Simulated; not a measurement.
# Dy4Ge2, LDA: a self-consistent calculation at fixed positions

Program: an electronic-structure code (development build), plane waves with its own PAW datasets. The cell is a known structure type with other elements put in, at an estimated volume. It was generated, and needn't be a real material.

## Input

Lengths are in Å, energies in eV and positions fractional. Keys for the starting density, mixing and convergence are left out.

```yaml
crystal:
  lattice:
    - [5.64687419, 0.0, 0.0]
    - [0.0, 5.64687419, 0.0]
    - [0.0, 0.0, 3.68879862]
  atoms:
    - { symbol: Dy, position: [0.3059, 0.3059, 0.0] }
    - { symbol: Dy, position: [0.1941, 0.8059, 0.5] }
    - { symbol: Dy, position: [0.6941, 0.6941, 0.0] }
    - { symbol: Dy, position: [0.8059, 0.1941, 0.5] }
    - { symbol: Ge, position: [0.0, 0.0, 0.0] }
    - { symbol: Ge, position: [0.5, 0.5, 0.5] }
kpoints:
  mp_grid: { grid: [3, 3, 5], shift: [0.5, 0.5, 0.5] }
magnetization:
  spin_polarized: false
scf:
  occupations: { method: fermi_dirac }
  lower_state_search: "off"
hamiltonian:
  pseudopotentials: { kind: paw }
  xc: lda
basis:
  ecutwfc: 420
```

## Result

- Free energy: -49976.1974 eV per cell, -8329.3662 eV per atom (its zero depends on the PAW datasets)
- Energy extrapolated to zero smearing: -49974.9615 eV per cell
- Valence electrons: 108
- k-points at the start of the run: 9
- Spin: not polarised

Electrons near each atom are the smooth valence density's integral over a sphere (radii in Å: Dy 1.40, Ge 1.40). The spheres may overlap, only waves up to 11 Å⁻¹ are summed, and the values aren't ionic charges.

| Atom | Electrons |
|---|---|
| Dy 1 | 18.47 |
| Dy 2 | 18.47 |
| Dy 3 | 18.47 |
| Dy 4 | 18.47 |
| Ge 5 | 14.17 |
| Ge 6 | 14.17 |

Long-wave Fourier components of the smooth valence density, as its integral over the cell times exp(-iG·r), in electrons:

| h k l | d, Å | Re | Im |
|---|---|---|---|
| 1 1 0 | 3.993 | 29.8 | 0.00 |
| 1 -1 0 | 3.993 | 29.8 | 0.00 |
| 0 1 1 | 3.088 | 2.07 | 0.00 |
| 0 1 -1 | 3.088 | 2.07 | 0.00 |
| 1 0 1 | 3.088 | 2.07 | 0.00 |
| 1 0 -1 | 3.088 | 2.07 | 0.00 |
| 0 2 0 | 2.823 | -18.2 | 0.00 |
| 2 0 0 | 2.823 | -18.2 | 0.00 |
| 1 1 1 | 2.709 | -41.4 | 0.00 |
| 1 1 -1 | 2.709 | -41.4 | 0.00 |
| 1 -1 1 | 2.709 | 41.4 | 0.00 |
| 1 -1 -1 | 2.709 | 41.4 | 0.00 |
| 1 2 0 | 2.525 | 26.8 | 0.00 |
| 1 -2 0 | 2.525 | -26.8 | 0.00 |

This state isn't known to be the ground state.
